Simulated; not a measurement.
# Mg3Tl3Ce2, PBE: a self-consistent calculation at fixed positions

Program: an electronic-structure code (development build), plane waves with its own PAW datasets. The cell is a crystal's, with a point defect. It was generated, and needn't be a real material.

## Input

Lengths are in Å, energies in eV and positions fractional. Keys for the starting density, mixing and convergence are left out.

```yaml
crystal:
  lattice:
    - [3.975637, 6.855354, -0.046775]
    - [-3.972971, 6.853814, 0.007101]
    - [-0.032972, -0.014019, 4.867333]
  atoms:
    - { symbol: Mg, position: [0.790491, 0.242488, 0.528293] }
    - { symbol: Mg, position: [0.249378, 0.999081, 0.453912] }
    - { symbol: Mg, position: [0.009692, 0.786667, 0.451738] }
    - { symbol: Tl, position: [0.002506, 0.000964, 0.996962] }
    - { symbol: Tl, position: [0.661575, 0.68248, 0.522355] }
    - { symbol: Tl, position: [0.35091, 0.337792, 0.498386] }
    - { symbol: Ce, position: [0.420468, 0.580656, 0.961913], spin: 1.0 }
    - { symbol: Ce, position: [0.999771, 0.424296, 0.010878], spin: 1.0 }
kpoints:
  mp_grid: { grid: [3, 3, 4], shift: [0.5, 0.0, 0.5] }
magnetization:
  spin_polarized: true
scf:
  occupations: { method: fermi_dirac, width: 0.0271 }
hamiltonian:
  pseudopotentials: { kind: paw }
  xc: pbe
basis:
  ecutwfc: 420
```

## Result

- Free energy: -53254.6449 eV per cell, -6656.8306 eV per atom (its zero depends on the PAW datasets)
- Energy extrapolated to zero smearing: -53254.6273 eV per cell
- Valence electrons: 93
- k-points at the start of the run: 18
- Spin: collinear
- Total spin moment of the cell: about 3.1 μB

Electrons near each atom are the smooth valence density's integral over a sphere (radii in Å: Mg 1.40, Tl 1.40, Ce 1.40). The spheres may overlap, only waves up to 11 Å⁻¹ are summed, and the values aren't ionic charges. The spin moments are the program's own, from other spheres that don't overlap.

| Atom | Electrons | Spin moment, μB |
|---|---|---|
| Mg 1 | 8.85 | 0.00 |
| Mg 2 | 8.83 | 0.00 |
| Mg 3 | 8.85 | 0.00 |
| Tl 4 | 11.41 | 0.00 |
| Tl 5 | 11.33 | 0.06 |
| Tl 6 | 11.33 | 0.08 |
| Ce 7 | 9.27 | 1.10 |
| Ce 8 | 9.25 | 1.15 |

Long-wave Fourier components of the smooth valence density, as its integral over the cell times exp(-iG·r), in electrons:

| h k l | d, Å | Re | Im |
|---|---|---|---|
| 1 0 0 | 6.877 | 11.2 | -5.14 |
| 0 1 0 | 6.875 | -4.70 | 0.69 |
| 1 1 0 | 6.854 | 13.5 | -5.92 |
| 0 0 1 | 4.867 | -18.6 | -0.57 |
| 1 0 -1 | 4.000 | 14.4 | 1.37 |
| 0 1 1 | 3.989 | -2.35 | -4.07 |
| 1 1 -1 | 3.979 | 6.55 | -4.36 |
| 1 -1 0 | 3.974 | 17.9 | -4.32 |
| 2 1 0 | 3.962 | 13.1 | 5.28 |
| 1 2 0 | 3.961 | 16.3 | -6.25 |
| 1 1 1 | 3.958 | 8.96 | 0.02 |
| 0 1 -1 | 3.956 | -5.41 | 3.99 |
| 1 0 1 | 3.946 | 5.93 | -7.23 |
| 2 0 0 | 3.438 | 4.09 | 7.52 |

This state isn't known to be the ground state. An open f shell has many self-consistent states, and a run often ends in a higher one.
